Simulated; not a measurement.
# YGa3Ti2, r2SCAN: a self-consistent calculation at fixed positions

Program: an electronic-structure code (development build), plane waves with its own PAW datasets. The cell is a crystal's, with a point defect. It was generated, and needn't be a real material.

## Input

Lengths are in Å, energies in eV and positions fractional. Keys for the starting density, mixing and convergence are left out.

```yaml
crystal:
  lattice:
    - [-3.33244, 3.31404, 2.702803]
    - [3.373266, -3.25176, 2.676546]
    - [3.365455, 3.284775, -2.626578]
  atoms:
    - { symbol: "Y", position: [0.07695, 0.068144, 0.044185] }
    - { symbol: Ga, position: [0.189717, 0.621228, 0.936208] }
    - { symbol: Ga, position: [0.689247, 0.70878, 0.379179] }
    - { symbol: Ga, position: [0.708274, 0.324811, 0.996004] }
    - { symbol: Ti, position: [0.810201, 0.314572, 0.525068] }
    - { symbol: Ti, position: [0.309497, 0.800404, 0.541305] }
kpoints:
  mp_grid: { grid: [4, 4, 4], shift: [0.5, 0.0, 0.5] }
magnetization:
  spin_polarized: false
scf:
  occupations: { method: fermi_dirac }
  lower_state_search: "off"
hamiltonian:
  pseudopotentials: { kind: paw }
  xc: r2scan
basis:
  ecutwfc: 500
```

## Result

- Free energy: -20239.3756 eV per cell, -3373.2293 eV per atom (its zero depends on the PAW datasets)
- Energy extrapolated to zero smearing: -20239.2833 eV per cell
- Valence electrons: 74
- k-points at the start of the run: 32
- Spin: not polarised

Electrons near each atom are the smooth valence density's integral over a sphere (radii in Å: Y 1.40, Ga 1.40, Ti 1.40). The spheres may overlap, only waves up to 11 Å⁻¹ are summed, and the values aren't ionic charges.

| Atom | Electrons |
|---|---|
| Y 1 | 8.86 |
| Ga 2 | 12.59 |
| Ga 3 | 12.21 |
| Ga 4 | 12.31 |
| Ti 5 | 11.13 |
| Ti 6 | 10.87 |

Long-wave Fourier components of the smooth valence density, as its integral over the cell times exp(-iG·r), in electrons:

| h k l | d, Å | Re | Im |
|---|---|---|---|
| 0 0 1 | 4.737 | 1.91 | -1.10 |
| 1 -1 0 | 4.691 | -18.6 | -1.56 |
| 0 1 0 | 4.234 | -9.55 | 5.37 |
| 1 0 0 | 4.216 | 3.68 | 6.89 |
| 1 0 -1 | 4.173 | -0.61 | -11.6 |
| 0 1 -1 | 4.122 | -5.59 | -10.2 |
| 1 -1 -1 | 3.369 | -0.44 | 11.0 |
| 1 -1 1 | 3.299 | -2.03 | -19.2 |
| 1 1 -1 | 2.689 | 15.4 | 6.94 |
| 0 1 1 | 2.655 | -0.89 | -12.1 |
| 1 0 1 | 2.633 | 15.0 | -4.82 |
| 1 -2 0 | 2.615 | 19.6 | -6.62 |
| 2 -1 -1 | 2.609 | 12.9 | -6.32 |
| 2 -1 0 | 2.603 | 7.47 | 8.62 |

This state isn't known to be the ground state.
